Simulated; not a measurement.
# Pb3Sn3Au3, r2SCAN0: a self-consistent calculation at fixed positions

Program: an electronic-structure code (development build), plane waves with its own PAW datasets. The cell is a known structure type with other elements put in, at an estimated volume. It was generated, and needn't be a real material.

## Input

Lengths are in Å, energies in eV and positions fractional. Keys for the starting density, mixing and convergence are left out.

```yaml
crystal:
  lattice:
    - [4.048523, 7.012244, 0.0]
    - [-4.048523, 7.012244, 0.0]
    - [0.0, 0.0, 3.940426]
  atoms:
    - { symbol: Pb, position: [0.40152, 0.59848, 0.0] }
    - { symbol: Pb, position: [0.59848, 0.0, 0.0] }
    - { symbol: Pb, position: [0.0, 0.40152, 0.0] }
    - { symbol: Sn, position: [0.73417, 0.26583, 0.5] }
    - { symbol: Sn, position: [0.26583, 0.0, 0.5] }
    - { symbol: Sn, position: [0.0, 0.73417, 0.5] }
    - { symbol: Au, position: [0.3333, 0.3334, 0.5] }
    - { symbol: Au, position: [0.6667, 0.6666, 0.5] }
    - { symbol: Au, position: [0.0, 0.0, 0.0] }
kpoints:
  mp_grid: { grid: [2, 2, 3], shift: [0, 0, 0] }
magnetization:
  spin_polarized: false
scf:
  occupations: { method: fermi_dirac }
hamiltonian:
  pseudopotentials: { kind: paw }
  xc: r2scan0
basis:
  ecutwfc: 500
```

## Result

The hybrid ran on the mesh above. Its free energy and density were then corrected to a 3×3×5 mesh, by adding the change that an r2SCAN run showed between the two meshes.

- Free energy: -93351.9170 eV per cell, -10372.4352 eV per atom (its zero depends on the PAW datasets)
- Valence electrons: 141
- k-points at the start of the run: 6
- Spin: not polarised

Electrons near each atom are the smooth valence density's integral over a sphere (radii in Å: Pb 1.40, Sn 1.40, Au 1.40). The spheres may overlap, only waves up to 11 Å⁻¹ are summed, and the values aren't ionic charges.

| Atom | Electrons |
|---|---|
| Pb 1 | 11.94 |
| Pb 2 | 11.94 |
| Pb 3 | 11.94 |
| Sn 4 | 12.13 |
| Sn 5 | 12.13 |
| Sn 6 | 12.13 |
| Au 7 | 17.84 |
| Au 8 | 17.84 |
| Au 9 | 17.89 |

Long-wave Fourier components of the smooth valence density, as its integral over the cell times exp(-iG·r), in electrons:

| h k l | d, Å | Re | Im |
|---|---|---|---|
| 0 1 0 | 7.012 | 2.22 | 0.00 |
| 1 0 0 | 7.012 | 2.24 | 0.00 |
| 1 1 0 | 7.012 | 2.24 | 0.00 |
| 1 -1 0 | 4.048 | 19.1 | -1.78 |
| 1 2 0 | 4.048 | 19.1 | -1.78 |
| 2 1 0 | 4.048 | 19.1 | 1.78 |
| 0 0 1 | 3.940 | -15.7 | 0.00 |
| 0 2 0 | 3.506 | 5.44 | 0.00 |
| 2 0 0 | 3.506 | 5.41 | 0.00 |
| 2 2 0 | 3.506 | 5.41 | 0.00 |
| 0 1 1 | 3.435 | 13.6 | 0.00 |
| 0 1 -1 | 3.435 | 13.6 | 0.00 |
| 1 0 1 | 3.435 | 13.6 | 0.00 |
| 1 0 -1 | 3.435 | 13.6 | 0.00 |

This state isn't known to be the ground state.
